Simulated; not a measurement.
# RhO3La, PBE +U: a self-consistent calculation at fixed positions

Program: an electronic-structure code (development build), plane waves with its own PAW datasets. The cell is a known structure type with other elements put in, at an estimated volume. It was generated, and needn't be a real material.

## Input

Lengths are in Å, energies in eV and positions fractional. Keys for the starting density, mixing and convergence are left out.

```yaml
crystal:
  lattice:
    - [3.99730138, 0.0, 0.0]
    - [0.0, 3.99730138, 0.0]
    - [0.0, 0.0, 3.99730138]
  atoms:
    - { symbol: Rh, position: [0.0, 0.0, 0.0], spin: 1.0 }
    - { symbol: O, position: [0.5, 0.0, 0.0] }
    - { symbol: O, position: [0.0, 0.5, 0.0] }
    - { symbol: O, position: [0.0, 0.0, 0.5] }
    - { symbol: La, position: [0.5, 0.5, 0.5] }
kpoints:
  mp_grid: { grid: [5, 5, 5], shift: [0.0, 0.0, 0.0] }
magnetization:
  spin_polarized: true
scf:
  occupations: { method: fermi_dirac }
hamiltonian:
  pseudopotentials: { kind: paw }
  xc: pbe
  hubbard:
    sites: [{ species: Rh, l: d, u_eff: 3.41 }]
    projectors: all-electron-ortho-atomic
basis:
  ecutwfc: 420
```

## Result

- Free energy: -14355.3301 eV per cell, -2871.0660 eV per atom (its zero depends on the PAW datasets)
- Energy extrapolated to zero smearing: -14355.3225 eV per cell
- Valence electrons: 46
- k-points at the start of the run: 10
- Spin: collinear, with every site's spin moment under 0.01 μB

Electrons near each atom are the smooth valence density's integral over a sphere (radii in Å: Rh 1.40, O 0.95, La 1.40). The spheres may overlap, only waves up to 11 Å⁻¹ are summed, and the values aren't ionic charges.

| Atom | Electrons |
|---|---|
| Rh 1 | 16.89 |
| O 2 | 5.70 |
| O 3 | 5.70 |
| O 4 | 5.70 |
| La 5 | 8.03 |

Eigenvalues of the Hubbard occupation matrices (spin up; spin down):

- Rh 1 4d: 0.39 0.39 0.98 0.98 0.98; 0.39 0.39 0.98 0.98 0.98

Long-wave Fourier components of the smooth valence density, as the integral over the cell of the density times exp(-iG·r), in electrons:

| h k l | d, Å | Re | Im |
|---|---|---|---|
| 0 0 1 | 3.997 | 12.0 | 0.00 |
| 0 1 0 | 3.997 | 12.0 | 0.00 |
| 1 0 0 | 3.997 | 12.0 | 0.00 |
| 0 1 1 | 2.826 | 9.29 | 0.00 |
| 0 1 -1 | 2.826 | 9.29 | 0.00 |
| 1 0 1 | 2.826 | 9.29 | 0.00 |
| 1 0 -1 | 2.826 | 9.29 | 0.00 |
| 1 1 0 | 2.826 | 9.29 | 0.00 |
| 1 -1 0 | 2.826 | 9.29 | 0.00 |
| 1 1 1 | 2.308 | -4.92 | 0.00 |
| 1 1 -1 | 2.308 | -4.92 | 0.00 |
| 1 -1 1 | 2.308 | -4.92 | 0.00 |
| 1 -1 -1 | 2.308 | -4.92 | 0.00 |
| 0 0 2 | 1.999 | 17.0 | 0.00 |

This state isn't known to be the ground state.
